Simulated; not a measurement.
# Fe2Ru4Er4, r2SCAN: a self-consistent calculation at fixed positions

Program: an electronic-structure code (development build), plane waves with its own PAW datasets. The cell is a known structure type with other elements put in, then strained and with its atoms displaced. It was generated, and needn't be a real material.

## Input

Lengths are in Å, energies in eV and positions fractional. Keys for the starting density, mixing and convergence are left out.

```yaml
crystal:
  lattice:
    - [-0.022006, 4.044161, -0.108933]
    - [5.049581, -2.049861, 0.052362]
    - [-0.473716, 2.254016, -8.405845]
  atoms:
    - { symbol: Fe, position: [0.273608, 0.918233, 0.371998] }
    - { symbol: Fe, position: [0.747965, 0.081719, 0.627999] }
    - { symbol: Ru, position: [0.366514, 0.27357, 0.565721] }
    - { symbol: Ru, position: [0.643104, 0.727246, 0.431286] }
    - { symbol: Ru, position: [0.503728, 0.865494, 0.880996] }
    - { symbol: Ru, position: [0.494583, 0.127169, 0.12905] }
    - { symbol: Er, position: [0.990199, 0.670454, 0.675777] }
    - { symbol: Er, position: [0.992678, 0.330375, 0.326951] }
    - { symbol: Er, position: [0.19097, 0.269838, 0.888774] }
    - { symbol: Er, position: [0.80719, 0.730936, 0.117075] }
kpoints:
  mp_grid: { grid: [5, 4, 2], shift: [0.5, 0.0, 0.5] }
magnetization:
  spin_polarized: false
scf:
  occupations: { method: fermi_dirac, width: 0.0209 }
  lower_state_search: standard
hamiltonian:
  pseudopotentials: { kind: paw }
  xc: r2scan
basis:
  ecutwfc: 500
```

## Result

- Free energy: -80918.8066 eV per cell, -8091.8807 eV per atom (its zero depends on the PAW datasets)
- Energy extrapolated to zero smearing: -80918.7452 eV per cell
- Valence electrons: 184
- k-points at the start of the run: 20
- Spin: not polarised

Electrons near each atom are the smooth valence density's integral over a sphere (radii in Å: Fe 1.40, Ru 1.40, Er 1.40). The spheres may overlap, only waves up to 11 Å⁻¹ are summed, and the values aren't ionic charges.

| Atom | Electrons |
|---|---|
| Fe 1 | 16.45 |
| Fe 2 | 16.35 |
| Ru 3 | 15.60 |
| Ru 4 | 15.60 |
| Ru 5 | 15.46 |
| Ru 6 | 15.50 |
| Er 7 | 20.26 |
| Er 8 | 20.29 |
| Er 9 | 20.18 |
| Er 10 | 20.22 |

Long-wave Fourier components of the smooth valence density, as its integral over the cell times exp(-iG·r), in electrons:

| h k l | d, Å | Re | Im |
|---|---|---|---|
| 0 0 1 | 8.342 | -14.9 | -1.34 |
| 0 1 0 | 5.031 | 16.4 | 0.49 |
| 0 1 -1 | 4.416 | 1.37 | 1.25 |
| 0 1 1 | 4.208 | 5.85 | -0.08 |
| 0 0 2 | 4.171 | 0.01 | 0.46 |
| 1 -1 1 | 3.724 | 3.73 | 3.18 |
| 1 0 1 | 3.672 | 0.80 | 0.09 |
| 1 0 0 | 3.625 | 4.92 | 2.29 |
| 1 -1 0 | 3.612 | 3.43 | 0.07 |
| 0 1 -2 | 3.301 | -4.05 | -0.20 |
| 1 -1 2 | 3.222 | -15.8 | -0.36 |
| 1 0 2 | 3.147 | 14.4 | -2.86 |
| 0 1 2 | 3.128 | 14.7 | -1.40 |
| 1 0 -1 | 3.060 | -13.7 | -3.01 |

This state isn't known to be the ground state.
